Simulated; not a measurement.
# Zn4Th, RPBE: a self-consistent calculation at fixed positions

Program: an electronic-structure code (development build), plane waves with its own PAW datasets. The cell matches entry 1539781 of the Crystallography Open Database, at 1.048 times its volume per atom.

## Input

Lengths are in Å, energies in eV and positions fractional. Keys for the starting density, mixing and convergence are left out.

```yaml
crystal:
  lattice:
    - [-2.16988716, 2.16988716, 5.26044022]
    - [2.16988716, -2.16988716, 5.26044022]
    - [2.16988716, 2.16988716, -5.26044022]
  atoms:
    - { symbol: Zn, position: [0.75, 0.25, 0.5] }
    - { symbol: Zn, position: [0.25, 0.75, 0.5] }
    - { symbol: Zn, position: [0.38, 0.38, 0.0] }
    - { symbol: Zn, position: [0.62, 0.62, 0.0] }
    - { symbol: Th, position: [0.0, 0.0, 0.0] }
kpoints:
  mp_grid: { grid: [5, 5, 6], shift: [0.5, 0.5, 0.0] }
magnetization:
  spin_polarized: false
scf:
  occupations: { method: fermi_dirac, width: 0.0788 }
  lower_state_search: "off"
hamiltonian:
  pseudopotentials: { kind: paw }
  xc: rpbe
basis:
  ecutwfc: 420
```

## Result

- Free energy: -26550.9630 eV per cell, -5310.1926 eV per atom (its zero depends on the PAW datasets)
- Energy extrapolated to zero smearing: -26550.9322 eV per cell
- Valence electrons: 60
- k-points at the start of the run: 48
- Spin: not polarised

Electrons near each atom are the smooth valence density's integral over a sphere (radii in Å: Zn 1.40, Th 1.40). The spheres may overlap, only waves up to 11 Å⁻¹ are summed, and the values aren't ionic charges.

| Atom | Electrons |
|---|---|
| Zn 1 | 11.31 |
| Zn 2 | 11.31 |
| Zn 3 | 11.41 |
| Zn 4 | 11.41 |
| Th 5 | 8.41 |

Long-wave Fourier components of the smooth valence density, as its integral over the cell times exp(-iG·r), in electrons:

| h k l | d, Å | Re | Im |
|---|---|---|---|
| 1 1 -1 | 5.260 | -11.7 | 0.00 |
| 0 1 0 | 4.012 | -8.11 | 0.00 |
| 0 1 -1 | 4.012 | -8.11 | 0.00 |
| 1 0 0 | 4.012 | -8.11 | 0.00 |
| 1 0 -1 | 4.012 | -8.11 | 0.00 |
| 0 0 1 | 3.069 | 3.78 | 0.00 |
| 1 -1 0 | 3.069 | 3.78 | 0.00 |
| 1 2 -2 | 2.728 | 13.2 | 0.00 |
| 1 2 -1 | 2.728 | 13.2 | 0.00 |
| 2 1 -2 | 2.728 | 13.2 | 0.00 |
| 2 1 -1 | 2.728 | 13.2 | 0.00 |
| 0 2 -1 | 2.651 | 19.4 | 0.00 |
| 1 1 0 | 2.651 | 19.4 | 0.00 |
| 1 1 -2 | 2.651 | 19.4 | 0.00 |

This state isn't known to be the ground state.
